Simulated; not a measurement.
# AlRu3, a composed functional: a self-consistent calculation at fixed positions

Program: an electronic-structure code (development build), plane waves with its own PAW datasets. The cell is a known structure type with other elements put in, at an estimated volume. It was generated, and needn't be a real material.

## Input

Lengths are in Å, energies in eV and positions fractional. Keys for the starting density, mixing and convergence are left out.

```yaml
crystal:
  lattice:
    - [0.0, 4.246292, 0.0]
    - [4.246292, 0.0, 0.0]
    - [2.123146, 2.123146, -4.114047]
  atoms:
    - { symbol: Al, position: [0.0, 0.0, 0.0] }
    - { symbol: Ru, position: [0.5, 0.5, 0.0] }
    - { symbol: Ru, position: [0.25, 0.75, 0.5] }
    - { symbol: Ru, position: [0.75, 0.25, 0.5] }
kpoints:
  mp_grid: { grid: [5, 5, 5], shift: [0.0, 0.0, 0.0] }
magnetization:
  spin_polarized: false
scf:
  occupations: { method: fermi_dirac }
  lower_state_search: "off"
hamiltonian:
  pseudopotentials: { kind: paw }
  xc: { exchange: { rpw86: 0.27, b88: 0.73 }, correlation: lyp }
basis:
  ecutwfc: 420
```

## Result

- Free energy: -18240.3842 eV per cell, -4560.0960 eV per atom (its zero depends on the PAW datasets)
- Energy extrapolated to zero smearing: -18240.2495 eV per cell
- Valence electrons: 51
- k-points at the start of the run: 18
- Spin: not polarised

Electrons near each atom are the smooth valence density's integral over a sphere (radii in Å: Al 1.40, Ru 1.40). The spheres may overlap, only waves up to 11 Å⁻¹ are summed, and the values aren't ionic charges.

| Atom | Electrons |
|---|---|
| Al 1 | 1.89 |
| Ru 2 | 14.78 |
| Ru 3 | 14.79 |
| Ru 4 | 14.79 |

Long-wave Fourier components of the smooth valence density, as its integral over the cell times exp(-iG·r), in electrons:

| h k l | d, Å | Re | Im |
|---|---|---|---|
| 0 0 1 | 4.114 | -10.8 | 0.00 |
| 0 1 0 | 3.773 | -10.5 | 0.00 |
| 0 1 1 | 3.773 | -10.5 | 0.00 |
| 1 0 0 | 3.773 | -10.5 | 0.00 |
| 1 0 1 | 3.773 | -10.5 | 0.00 |
| 1 1 1 | 3.003 | -9.19 | 0.00 |
| 1 -1 0 | 3.003 | -9.19 | 0.00 |
| 1 1 0 | 2.425 | 22.9 | 0.00 |
| 1 1 2 | 2.425 | 22.9 | 0.00 |
| 1 -1 1 | 2.425 | 22.9 | 0.00 |
| 1 -1 -1 | 2.425 | 22.9 | 0.00 |
| 0 1 2 | 2.304 | -7.13 | 0.00 |
| 0 1 -1 | 2.304 | -7.13 | 0.00 |
| 1 0 2 | 2.304 | -7.13 | 0.00 |

This state isn't known to be the ground state.
